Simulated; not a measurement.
# Ir3ScB, a composed functional: a self-consistent calculation at fixed positions

Program: an electronic-structure code (development build), plane waves with its own PAW datasets. The cell is strained, with displaced atoms. It was generated, and needn't be a real material.

## Input

Lengths are in Å, energies in eV and positions fractional. Keys for the starting density, mixing and convergence are left out.

```yaml
crystal:
  lattice:
    - [4.034908, -0.028425, -0.00129]
    - [-0.028425, 4.031023, 0.016573]
    - [-0.00129, 0.016573, 4.036466]
  atoms:
    - { symbol: Ir, position: [0.006006, 0.499909, 0.488895], spin: 1.0 }
    - { symbol: Ir, position: [0.502154, 0.999072, 0.518297], spin: 1.0 }
    - { symbol: Ir, position: [0.478707, 0.482409, 0.003569], spin: 1.0 }
    - { symbol: Sc, position: [0.998717, 0.990647, 0.001482] }
    - { symbol: B, position: [0.499245, 0.50298, 0.50855] }
kpoints:
  mp_grid: { grid: [3, 3, 3], shift: [0, 0, 0] }
magnetization:
  spin_polarized: true
scf:
  occupations: { method: fermi_dirac }
hamiltonian:
  pseudopotentials: { kind: paw }
  xc: { exchange: pbesol, correlation: pbesol, exx: { coeff: 0.183 } }
basis:
  ecutwfc: 420
```

## Result

The hybrid ran on the mesh above. Its free energy and density were then corrected to a 5×5×5 mesh, by adding the change that a PBEsol run showed between the two meshes.

- Free energy: -37751.6718 eV per cell, -7550.3344 eV per atom (its zero depends on the PAW datasets)
- Valence electrons: 65
- k-points at the start of the run: 14
- Spin: collinear
- Total spin moment of the cell: about 0.2 μB

Electrons near each atom are the smooth valence density's integral over a sphere (radii in Å: Ir 1.40, Sc 1.40, B 1.15). The spheres may overlap, only waves up to 11 Å⁻¹ are summed, and the values aren't ionic charges. The spin moments are the program's own, from other spheres that don't overlap.

| Atom | Electrons | Spin moment, μB |
|---|---|---|
| Ir 1 | 16.44 | 0.05 |
| Ir 2 | 16.44 | 0.05 |
| Ir 3 | 16.44 | 0.05 |
| Sc 4 | 9.75 | -0.01 |
| B 5 | 4.23 | 0.00 |

Long-wave Fourier components of the smooth valence density, as its integral over the cell times exp(-iG·r), in electrons:

| h k l | d, Å | Re | Im |
|---|---|---|---|
| 0 0 1 | 4.036 | -6.49 | 0.32 |
| 1 0 0 | 4.035 | -6.49 | -1.93 |
| 0 1 0 | 4.031 | -6.53 | -0.82 |
| 1 -1 0 | 2.872 | -2.24 | 0.50 |
| 0 1 1 | 2.864 | -2.18 | 1.06 |
| 1 0 -1 | 2.854 | -2.12 | 0.69 |
| 1 0 1 | 2.853 | -2.25 | -2.65 |
| 0 1 -1 | 2.841 | -2.11 | -2.60 |
| 1 1 0 | 2.832 | -2.50 | 3.07 |
| 1 -1 -1 | 2.347 | 26.0 | -0.04 |
| 1 -1 1 | 2.333 | 25.8 | -1.01 |
| 1 1 1 | 2.324 | 25.5 | 1.27 |
| 1 1 -1 | 2.312 | 25.2 | 2.21 |
| 0 0 2 | 2.018 | 21.7 | -0.91 |

This state isn't known to be the ground state.
